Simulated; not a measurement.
# Cr3Y, ωPBEh: a self-consistent calculation at fixed positions

Program: an electronic-structure code (development build), plane waves with its own PAW datasets. The cell is a known structure type with other elements put in, at an estimated volume. It was generated, and needn't be a real material.

## Input

Lengths are in Å, energies in eV and positions fractional. Keys for the starting density, mixing and convergence are left out.

```yaml
crystal:
  lattice:
    - [3.933345, 0.0, 0.0]
    - [0.0, 3.933345, 0.0]
    - [0.0, 0.0, 3.933345]
  atoms:
    - { symbol: Cr, position: [0.0, 0.5, 0.5], spin: 3.0 }
    - { symbol: Cr, position: [0.5, 0.0, 0.5], spin: 3.0 }
    - { symbol: Cr, position: [0.5, 0.5, 0.0], spin: 3.0 }
    - { symbol: "Y", position: [0.0, 0.0, 0.0] }
kpoints:
  mp_grid: { grid: [5, 5, 5], shift: [0, 0, 0] }
magnetization:
  spin_polarized: true
scf:
  occupations: { method: fermi_dirac, width: 0.0255 }
hamiltonian:
  pseudopotentials: { kind: paw }
  xc: wpbeh
basis:
  ecutwfc: 420
```

## Result

- Free energy: -13979.5412 eV per cell, -3494.8853 eV per atom (its zero depends on the PAW datasets)
- Energy extrapolated to zero smearing: -13979.5396 eV per cell
- Valence electrons: 53
- k-points at the start of the run: 10
- Spin: collinear
- Total spin moment of the cell: about 3.8 μB

Electrons near each atom are the smooth valence density's integral over a sphere (radii in Å: Cr 1.40, Y 1.40). The spheres may overlap, only waves up to 11 Å⁻¹ are summed, and the values aren't ionic charges. The spin moments are the program's own, from other spheres that don't overlap.

| Atom | Electrons | Spin moment, μB |
|---|---|---|
| Cr 1 | 13.49 | -3.51 |
| Cr 2 | 13.48 | 3.53 |
| Cr 3 | 13.48 | 3.53 |
| Y 4 | 9.40 | -0.02 |

Long-wave Fourier components of the smooth valence density, as its integral over the cell times exp(-iG·r), in electrons:

| h k l | d, Å | Re | Im |
|---|---|---|---|
| 0 0 1 | 3.933 | -4.00 | 0.00 |
| 0 1 0 | 3.933 | -4.00 | 0.00 |
| 1 0 0 | 3.933 | -4.04 | 0.00 |
| 0 1 1 | 2.781 | -4.09 | 0.00 |
| 0 1 -1 | 2.781 | -4.09 | 0.00 |
| 1 0 1 | 2.781 | -4.14 | 0.00 |
| 1 0 -1 | 2.781 | -4.14 | 0.00 |
| 1 1 0 | 2.781 | -4.14 | 0.00 |
| 1 -1 0 | 2.781 | -4.14 | 0.00 |
| 1 1 1 | 2.271 | 26.1 | 0.00 |
| 1 1 -1 | 2.271 | 26.1 | 0.00 |
| 1 -1 1 | 2.271 | 26.1 | 0.00 |
| 1 -1 -1 | 2.271 | 26.1 | 0.00 |
| 0 0 2 | 1.967 | 22.4 | 0.00 |

This state isn't known to be the ground state.
